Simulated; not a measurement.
# Ru2As2, r2SCAN with spin-orbit coupling: a self-consistent calculation at fixed positions

Program: an electronic-structure code (development build), plane waves with its own PAW datasets. The cell is a known structure type with other elements put in, then strained and with its atoms displaced. It was generated, and needn't be a real material.

## Input

Lengths are in Å, energies in eV and positions fractional. Keys for the starting density, mixing and convergence are left out.

```yaml
crystal:
  lattice:
    - [1.775913, 3.189398, 0.006641]
    - [-1.735717, 3.166191, -0.029667]
    - [0.05049, -0.018487, 5.015608]
  atoms:
    - { symbol: Ru, position: [0.019296, 0.977783, 0.999032] }
    - { symbol: Ru, position: [0.018293, 0.988258, 0.512884] }
    - { symbol: As, position: [0.314685, 0.332572, 0.227932] }
    - { symbol: As, position: [0.669347, 0.671272, 0.760845] }
kpoints:
  mp_grid: { grid: [6, 6, 4], shift: [0.5, 0.0, 0.0] }
magnetization:
  noncollinear: true
  spin_orbit: true
scf:
  occupations: { method: fermi_dirac }
hamiltonian:
  pseudopotentials: { kind: paw_fr }
  xc: r2scan
basis:
  ecutwfc: 500
```

## Result

- Free energy: -21490.9220 eV per cell, -5372.7305 eV per atom (its zero depends on the PAW datasets)
- Energy extrapolated to zero smearing: -21490.8752 eV per cell
- Valence electrons: 62
- k-points at the start of the run: 72
- Spin: spinor wavefunctions, with every site's spin moment under 0.01 μB

Electrons near each atom are the smooth valence density's integral over a sphere (radii in Å: Ru 1.40, As 1.40). The spheres may overlap, only waves up to 11 Å⁻¹ are summed, and the values aren't ionic charges.

| Atom | Electrons |
|---|---|
| Ru 1 | 16.07 |
| Ru 2 | 15.78 |
| As 3 | 14.78 |
| As 4 | 14.89 |

Long-wave Fourier components of the smooth valence density, as its integral over the cell times exp(-iG·r), in electrons:

| h k l | d, Å | Re | Im |
|---|---|---|---|
| 0 0 1 | 5.015 | 2.66 | 1.25 |
| 1 1 0 | 3.178 | 8.54 | -0.70 |
| 1 0 0 | 3.090 | 10.8 | -2.83 |
| 0 1 0 | 3.056 | 9.76 | 2.25 |
| 1 1 -1 | 2.693 | -16.2 | -0.28 |
| 1 1 1 | 2.675 | 14.1 | 2.33 |
| 1 0 1 | 2.648 | -17.1 | -0.80 |
| 0 1 -1 | 2.635 | 15.0 | -0.90 |
| 1 0 -1 | 2.614 | 15.4 | -0.57 |
| 0 1 1 | 2.585 | -16.6 | 0.91 |
| 0 0 2 | 2.507 | -1.22 | -2.47 |
| 1 1 -2 | 1.976 | 16.8 | 0.55 |
| 1 1 2 | 1.961 | 21.2 | 0.13 |
| 1 0 2 | 1.961 | 14.4 | -1.75 |

This state isn't known to be the ground state.
